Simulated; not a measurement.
# RbIBr2, a composed functional: a self-consistent calculation at fixed positions

Program: an electronic-structure code (development build), plane waves with its own PAW datasets. The system is an isolated atom, molecule or cluster in a periodic box.

## Input

Lengths are in Å, energies in eV and positions fractional. Keys for the starting density, mixing and convergence are left out.

```yaml
crystal:
  lattice:
    - [14.566666, 0.0, 0.0]
    - [0.0, 14.566666, 0.0]
    - [0.0, 0.0, 14.566666]
  atoms:
    - { symbol: Rb, position: [0.5, 0.5, 0.5] }
    - { symbol: I, position: [0.710442934, 0.5, 0.586453495] }
    - { symbol: Br, position: [0.401149144, 0.671214705, 0.581219187] }
    - { symbol: Br, position: [0.401149144, 0.328785295, 0.581219187] }
kpoints:
  mp_grid: { grid: [1, 1, 1], shift: [0.0, 0.0, 0.0] }
magnetization:
  spin_polarized: false
scf:
  occupations: { method: gaussian, width: 0.1738 }
  lower_state_search: "off"
hamiltonian:
  pseudopotentials: { kind: paw }
  xc: { exchange: r2scan, correlation: pbe }
basis:
  ecutwfc: 500
```

## Result

- Free energy: -16390.1577 eV per cell, -4097.5394 eV per atom (its zero depends on the PAW datasets)
- Energy extrapolated to zero smearing: -16389.9646 eV per cell
- Valence electrons: 40
- k-points at the start of the run: 1
- Spin: not polarised

Electrons near each atom are the smooth valence density's integral over a sphere (radii in Å: Rb 1.40, I 1.40, Br 1.40). The spheres may overlap, only waves up to 11 Å⁻¹ are summed, and the values aren't ionic charges.

| Atom | Electrons |
|---|---|
| Rb 1 | 7.49 |
| I 2 | 14.97 |
| Br 3 | 5.92 |
| Br 4 | 5.92 |

Long-wave Fourier components of the smooth valence density, as its integral over the cell times exp(-iG·r), in electrons:

| h k l | d, Å | Re | Im |
|---|---|---|---|
| 0 0 1 | 14.567 | -34.6 | 15.4 |
| 0 1 0 | 14.567 | -31.4 | 0.00 |
| 1 0 0 | 14.567 | -23.6 | 8.06 |
| 0 1 1 | 10.300 | 27.3 | -11.5 |
| 0 1 -1 | 10.300 | 27.3 | 11.5 |
| 1 0 1 | 10.300 | 16.5 | -14.1 |
| 1 0 -1 | 10.300 | 25.1 | 0.74 |
| 1 1 0 | 10.300 | 17.0 | -12.0 |
| 1 -1 0 | 10.300 | 17.0 | -12.0 |
| 1 1 1 | 8.410 | -9.15 | 14.5 |
| 1 1 -1 | 8.410 | -21.5 | 5.54 |
| 1 -1 1 | 8.410 | -9.15 | 14.5 |
| 1 -1 -1 | 8.410 | -21.5 | 5.54 |
| 0 0 2 | 7.283 | 21.1 | -24.2 |

This state isn't known to be the ground state.
